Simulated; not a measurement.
# Li3Ga4Se8, r2SCAN: a self-consistent calculation at fixed positions

Program: an electronic-structure code (development build), plane waves with its own PAW datasets. The cell is a crystal's, with a point defect. It was generated, and needn't be a real material.

## Input

Lengths are in Å, energies in eV and positions fractional. Keys for the starting density, mixing and convergence are left out.

```yaml
crystal:
  lattice:
    - [6.866578, -0.026907, -0.079744]
    - [-0.032492, 8.189693, 0.051744]
    - [-0.076307, 0.041003, 6.717877]
  atoms:
    - { symbol: Li, position: [0.411159, 0.146824, 0.141943] }
    - { symbol: Li, position: [0.553171, 0.825265, 0.622441] }
    - { symbol: Li, position: [0.03595, 0.657541, 0.682609] }
    - { symbol: Ga, position: [0.061263, 0.163942, 0.662391] }
    - { symbol: Ga, position: [0.934944, 0.855175, 0.084656] }
    - { symbol: Ga, position: [0.413071, 0.636048, 0.11217] }
    - { symbol: Ga, position: [0.562898, 0.381982, 0.607641] }
    - { symbol: Se, position: [0.035077, 0.6098, 0.019673] }
    - { symbol: Se, position: [0.953736, 0.356916, 0.505103] }
    - { symbol: Se, position: [0.364087, 0.112926, 0.51116] }
    - { symbol: Se, position: [0.58317, 0.905813, 0.011856] }
    - { symbol: Se, position: [0.05866, 0.122245, 0.959245] }
    - { symbol: Se, position: [0.940536, 0.884648, 0.495426] }
    - { symbol: Se, position: [0.437357, 0.609337, 0.496069] }
    - { symbol: Se, position: [0.603563, 0.349851, 0.97218] }
kpoints:
  mp_grid: { grid: [3, 3, 3], shift: [0.5, 0.0, 0.0] }
magnetization:
  spin_polarized: false
scf:
  occupations: { method: fermi_dirac }
  lower_state_search: "off"
hamiltonian:
  pseudopotentials: { kind: paw }
  xc: r2scan
basis:
  ecutwfc: 500
```

## Result

- Free energy: -59609.6865 eV per cell, -3973.9791 eV per atom (its zero depends on the PAW datasets)
- Energy extrapolated to zero smearing: -59609.5827 eV per cell
- Valence electrons: 189
- k-points at the start of the run: 14
- Spin: not polarised

Electrons near each atom are the smooth valence density's integral over a sphere (radii in Å: Li 1.40, Ga 1.40, Se 1.40). The spheres may overlap, only waves up to 11 Å⁻¹ are summed, and the values aren't ionic charges.

| Atom | Electrons |
|---|---|
| Li 1 | 2.82 |
| Li 2 | 2.94 |
| Li 3 | 2.90 |
| Ga 4 | 13.02 |
| Ga 5 | 12.10 |
| Ga 6 | 11.67 |
| Ga 7 | 12.05 |
| Se 8 | 15.14 |
| Se 9 | 15.26 |
| Se 10 | 15.04 |
| Se 11 | 15.01 |
| Se 12 | 15.38 |
| Se 13 | 14.97 |
| Se 14 | 15.26 |
| Se 15 | 14.91 |

Long-wave Fourier components of the smooth valence density, as its integral over the cell times exp(-iG·r), in electrons:

| h k l | d, Å | Re | Im |
|---|---|---|---|
| 0 1 0 | 8.189 | 2.79 | -4.22 |
| 1 0 0 | 6.865 | 7.00 | -1.79 |
| 0 0 1 | 6.716 | 1.57 | 10.0 |
| 1 -1 0 | 5.281 | 25.1 | -0.24 |
| 1 1 0 | 5.241 | 18.2 | -3.57 |
| 0 1 1 | 5.225 | 30.9 | 20.8 |
| 0 1 -1 | 5.162 | -20.2 | 17.7 |
| 1 0 -1 | 4.857 | 3.26 | 5.36 |
| 1 0 1 | 4.747 | 1.26 | 16.5 |
| 1 -1 -1 | 4.204 | -16.2 | -4.88 |
| 1 1 -1 | 4.151 | -16.1 | 13.6 |
| 1 1 1 | 4.113 | 11.1 | 20.7 |
| 1 -1 1 | 4.101 | -6.31 | 8.19 |
| 0 2 0 | 4.095 | -3.81 | -2.73 |

This state isn't known to be the ground state.
